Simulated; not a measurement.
# Fe2H8F2, r2SCAN +U: a self-consistent calculation at fixed positions

Program: an electronic-structure code (development build), plane waves with its own PAW datasets. The cell is a known structure type with other elements put in, at an estimated volume. It was generated, and needn't be a real material.

## Input

Lengths are in Å, energies in eV and positions fractional. Keys for the starting density, mixing and convergence are left out.

```yaml
crystal:
  lattice:
    - [4.596245, 0.0, 0.0]
    - [-2.298122, 3.980466, 0.0]
    - [0.0, 0.0, 7.416573]
  atoms:
    - { symbol: Fe, position: [0.3333, 0.6667, 0.3735] }
    - { symbol: Fe, position: [0.6666, 0.3333, 0.8735] }
    - { symbol: H, position: [0.3333, 0.6667, 0.2308] }
    - { symbol: H, position: [0.6666, 0.3333, 0.7308] }
    - { symbol: H, position: [0.4583, 0.5417, 0.4214] }
    - { symbol: H, position: [0.9166, 0.4583, 0.9214] }
    - { symbol: H, position: [0.4583, 0.9166, 0.4214] }
    - { symbol: H, position: [0.5417, 0.4583, 0.9214] }
    - { symbol: H, position: [0.0834, 0.5417, 0.4214] }
    - { symbol: H, position: [0.5417, 0.0834, 0.9214] }
    - { symbol: F, position: [0.3333, 0.6667, 0.0] }
    - { symbol: F, position: [0.6666, 0.3333, 0.5] }
kpoints:
  mp_grid: { grid: [5, 5, 3], shift: [0.0, 0.0, 0.0] }
magnetization:
  spin_polarized: false
scf:
  occupations: { method: fermi_dirac }
  lower_state_search: "off"
hamiltonian:
  pseudopotentials: { kind: paw }
  xc: r2scan
  hubbard:
    projectors: all-electron-ortho-atomic
    sites: [{ species: Fe, l: d, u_eff: 5.58 }]
basis:
  ecutwfc: 500
```

## Result

- Free energy: -10672.1425 eV per cell, -889.3452 eV per atom (its zero depends on the PAW datasets)
- Energy extrapolated to zero smearing: -10672.0043 eV per cell
- Valence electrons: 54
- k-points at the start of the run: 24
- Spin: not polarised

Electrons near each atom are the smooth valence density's integral over a sphere (radii in Å: Fe 1.40, H 0.66, F 0.96). The spheres may overlap, only waves up to 11 Å⁻¹ are summed, and the values aren't ionic charges.

| Atom | Electrons |
|---|---|
| Fe 1 | 17.73 |
| Fe 2 | 17.73 |
| H 3 | 1.40 |
| H 4 | 1.40 |
| H 5 | 1.40 |
| H 6 | 1.40 |
| H 7 | 1.41 |
| H 8 | 1.41 |
| H 9 | 1.41 |
| H 10 | 1.41 |
| F 11 | 6.63 |
| F 12 | 6.63 |

Eigenvalues of the Hubbard occupation matrices (for one spin):

- Fe 1 3d: 0.51 0.74 0.77 0.78 0.99
- Fe 2 3d: 0.51 0.74 0.77 0.78 0.99

Long-wave Fourier components of the smooth valence density, as its integral over the cell times exp(-iG·r), in electrons:

| h k l | d, Å | Re | Im |
|---|---|---|---|
| 0 1 0 | 3.981 | -21.8 | 0.00 |
| 1 0 0 | 3.981 | -21.8 | 0.04 |
| 1 -1 0 | 3.981 | -21.8 | 0.04 |
| 0 0 2 | 3.708 | 12.8 | 29.0 |
| 0 1 1 | 3.507 | 17.4 | -6.01 |
| 0 1 -1 | 3.507 | -17.4 | -6.01 |
| 1 -1 1 | 3.507 | 17.4 | -5.99 |
| 1 -1 -1 | 3.507 | -17.4 | -6.12 |
| 1 0 1 | 3.507 | -17.4 | 5.99 |
| 1 0 -1 | 3.507 | 17.4 | 6.12 |
| 0 1 2 | 2.713 | -5.12 | -12.0 |
| 0 1 -2 | 2.713 | -5.12 | 12.0 |
| 1 0 2 | 2.713 | -5.02 | -12.0 |
| 1 0 -2 | 2.713 | -4.99 | 12.1 |

This state isn't known to be the ground state.
